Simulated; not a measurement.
# PbTiO3, a composed functional: a self-consistent calculation at fixed positions

Program: an electronic-structure code (development build), plane waves with its own PAW datasets. The cell matches entry 2107533 of the Crystallography Open Database, at 1.036 times its volume per atom.

## Input

Lengths are in Å, energies in eV and positions fractional. Keys for the starting density, mixing and convergence are left out.

```yaml
crystal:
  lattice:
    - [4.0171664, 0.0, 0.0]
    - [0.0, 4.0171664, 0.0]
    - [0.0, 0.0, 4.0171664]
  atoms:
    - { symbol: Pb, position: [0.0, 0.0, 0.0], spin: 0.0 }
    - { symbol: Ti, position: [0.5, 0.5, 0.5], spin: 1.0 }
    - { symbol: O, position: [0.0, 0.5, 0.5], spin: 0.0 }
    - { symbol: O, position: [0.5, 0.0, 0.5], spin: 0.0 }
    - { symbol: O, position: [0.5, 0.5, 0.0], spin: 0.0 }
kpoints:
  mp_grid: { grid: [3, 3, 3], shift: [0, 0, 0] }
magnetization:
  spin_polarized: true
scf:
  occupations: { method: fermi_dirac }
hamiltonian:
  pseudopotentials: { kind: paw }
  xc:
    exchange: hjs_pbesol
    correlation: pbesol
    exx: { coeff: 0.301, omega: 0.278 }
basis:
  ecutwfc: 420
```

## Result

The hybrid ran on the mesh above. Its free energy and density were then corrected to a 5×5×5 mesh, by adding the change that a PBEsol run showed between the two meshes.

- Free energy: -15981.0810 eV per cell, -3196.2162 eV per atom (its zero depends on the PAW datasets)
- Valence electrons: 44
- k-points at the start of the run: 4
- Spin: collinear, with every site's spin moment under 0.01 μB

Electrons near each atom are the smooth valence density's integral over a sphere (radii in Å: Pb 1.40, Ti 1.40, O 0.95). The spheres may overlap, only waves up to 11 Å⁻¹ are summed, and the values aren't ionic charges.

| Atom | Electrons |
|---|---|
| Pb 1 | 11.71 |
| Ti 2 | 11.47 |
| O 3 | 5.69 |
| O 4 | 5.69 |
| O 5 | 5.69 |

Long-wave Fourier components of the smooth valence density, as its integral over the cell times exp(-iG·r), in electrons:

| h k l | d, Å | Re | Im |
|---|---|---|---|
| 0 0 1 | 4.017 | -4.30 | 0.00 |
| 0 1 0 | 4.017 | -4.30 | 0.00 |
| 1 0 0 | 4.017 | -4.30 | 0.00 |
| 0 1 1 | 2.841 | 9.39 | 0.00 |
| 0 1 -1 | 2.841 | 9.39 | 0.00 |
| 1 0 1 | 2.841 | 9.39 | 0.00 |
| 1 0 -1 | 2.841 | 9.39 | 0.00 |
| 1 1 0 | 2.841 | 9.39 | 0.00 |
| 1 -1 0 | 2.841 | 9.39 | 0.00 |
| 1 1 1 | 2.319 | 10.8 | 0.00 |
| 1 1 -1 | 2.319 | 10.8 | 0.00 |
| 1 -1 1 | 2.319 | 10.8 | 0.00 |
| 1 -1 -1 | 2.319 | 10.8 | 0.00 |
| 0 0 2 | 2.009 | 18.2 | 0.00 |

This state isn't known to be the ground state.
